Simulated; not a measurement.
# GeBi, r2SCAN: a self-consistent calculation at fixed positions

Program: an electronic-structure code (development build), plane waves with its own PAW datasets. The cell is a known structure type with other elements put in, at an estimated volume. It was generated, and needn't be a real material.

## Input

Lengths are in Å, energies in eV and positions fractional. Keys for the starting density, mixing and convergence are left out.

```yaml
crystal:
  lattice:
    - [0.0, 2.964056, 2.964056]
    - [2.964056, 0.0, 2.964056]
    - [2.964056, 2.964056, 0.0]
  atoms:
    - { symbol: Ge, position: [0.0, 0.0, 0.0] }
    - { symbol: Bi, position: [0.5, 0.5, 0.5] }
kpoints:
  mp_grid: { grid: [5, 5, 5], shift: [0.0, 0.0, 0.0] }
magnetization:
  spin_polarized: false
scf:
  occupations: { method: gaussian, width: 0.0726 }
  lower_state_search: "off"
hamiltonian:
  pseudopotentials: { kind: paw }
  xc: r2scan
basis:
  ecutwfc: 500
```

## Result

- Free energy: -16713.3529 eV per cell, -8356.6765 eV per atom (its zero depends on the PAW datasets)
- Energy extrapolated to zero smearing: -16713.3501 eV per cell
- Valence electrons: 29
- k-points at the start of the run: 10
- Spin: not polarised

Electrons near each atom are the smooth valence density's integral over a sphere (radii in Å: Ge 1.40, Bi 1.40). The spheres may overlap, only waves up to 11 Å⁻¹ are summed, and the values aren't ionic charges.

| Atom | Electrons |
|---|---|
| Ge 1 | 12.84 |
| Bi 2 | 12.77 |

Long-wave Fourier components of the smooth valence density, as its integral over the cell times exp(-iG·r), in electrons:

| h k l | d, Å | Re | Im |
|---|---|---|---|
| 0 0 1 | 3.423 | 1.38 | 0.00 |
| 0 1 0 | 3.423 | 1.38 | 0.00 |
| 1 0 0 | 3.423 | 1.38 | 0.00 |
| 1 1 1 | 3.423 | 1.38 | 0.00 |
| 0 1 1 | 2.964 | 17.3 | 0.00 |
| 1 0 1 | 2.964 | 17.3 | 0.00 |
| 1 1 0 | 2.964 | 17.3 | 0.00 |
| 0 1 -1 | 2.096 | 12.3 | 0.00 |
| 1 0 -1 | 2.096 | 12.3 | 0.00 |
| 1 1 2 | 2.096 | 12.3 | 0.00 |
| 1 2 1 | 2.096 | 12.3 | 0.00 |
| 1 -1 0 | 2.096 | 12.3 | 0.00 |
| 2 1 1 | 2.096 | 12.3 | 0.00 |
| 0 1 2 | 1.787 | 3.15 | 0.00 |

This state isn't known to be the ground state.
